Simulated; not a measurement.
# Ni2TaF3, a composed functional: a self-consistent calculation at fixed positions

Program: an electronic-structure code (development build), plane waves with its own PAW datasets. The cell is a known structure type with other elements put in, at an estimated volume. It was generated, and needn't be a real material.

## Input

Lengths are in Å, energies in eV and positions fractional. Keys for the starting density, mixing and convergence are left out.

```yaml
crystal:
  lattice:
    - [2.74050671, 4.7466959, 0.0]
    - [-2.74050671, 4.7466959, 0.0]
    - [0.0, 0.0, 3.68559757]
  atoms:
    - { symbol: Ni, position: [0.3333, 0.3334, 0.5] }
    - { symbol: Ni, position: [0.6666, 0.6667, 0.5] }
    - { symbol: Ta, position: [0.0, 0.0, 0.0] }
    - { symbol: F, position: [0.5, 0.5, 0.0] }
    - { symbol: F, position: [0.5, 0.0, 0.0] }
    - { symbol: F, position: [0.0, 0.5, 0.0] }
kpoints:
  mp_grid: { grid: [4, 4, 5], shift: [0.0, 0.0, 0.5] }
magnetization:
  spin_polarized: false
scf:
  occupations: { method: methfessel_paxton, width: 0.0273 }
  lower_state_search: "off"
hamiltonian:
  pseudopotentials: { kind: paw }
  xc: { exchange: { pbe: 0.74, rpbe: 0.26 }, correlation: pbe }
basis:
  ecutwfc: 420
```

## Result

- Free energy: -24035.5594 eV per cell, -4005.9266 eV per atom (its zero depends on the PAW datasets)
- Energy extrapolated to zero smearing: -24035.5594 eV per cell
- Valence electrons: 70
- k-points at the start of the run: 21
- Spin: not polarised

Electrons near each atom are the smooth valence density's integral over a sphere (radii in Å: Ni 1.38, Ta 1.40, F 0.96). The spheres may overlap, only waves up to 11 Å⁻¹ are summed, and the values aren't ionic charges.

| Atom | Electrons |
|---|---|
| Ni 1 | 16.88 |
| Ni 2 | 16.88 |
| Ta 3 | 10.40 |
| F 4 | 6.59 |
| F 5 | 6.60 |
| F 6 | 6.60 |

Long-wave Fourier components of the smooth valence density, as its integral over the cell times exp(-iG·r), in electrons:

| h k l | d, Å | Re | Im |
|---|---|---|---|
| 0 1 0 | 4.747 | -12.8 | 0.01 |
| 1 0 0 | 4.747 | -12.8 | -0.01 |
| 1 1 0 | 4.747 | -12.8 | 0.00 |
| 0 0 1 | 3.686 | -4.25 | 0.00 |
| 0 1 1 | 2.911 | 14.0 | 0.00 |
| 0 1 -1 | 2.911 | 14.0 | 0.00 |
| 1 0 1 | 2.911 | 14.0 | 0.00 |
| 1 0 -1 | 2.911 | 14.0 | 0.00 |
| 1 1 1 | 2.911 | 14.0 | 0.00 |
| 1 1 -1 | 2.911 | 14.0 | 0.00 |
| 1 -1 0 | 2.740 | 26.6 | 0.02 |
| 1 2 0 | 2.740 | 26.6 | -0.01 |
| 2 1 0 | 2.740 | 26.6 | 0.01 |
| 0 2 0 | 2.373 | 6.87 | 0.01 |

This state isn't known to be the ground state.
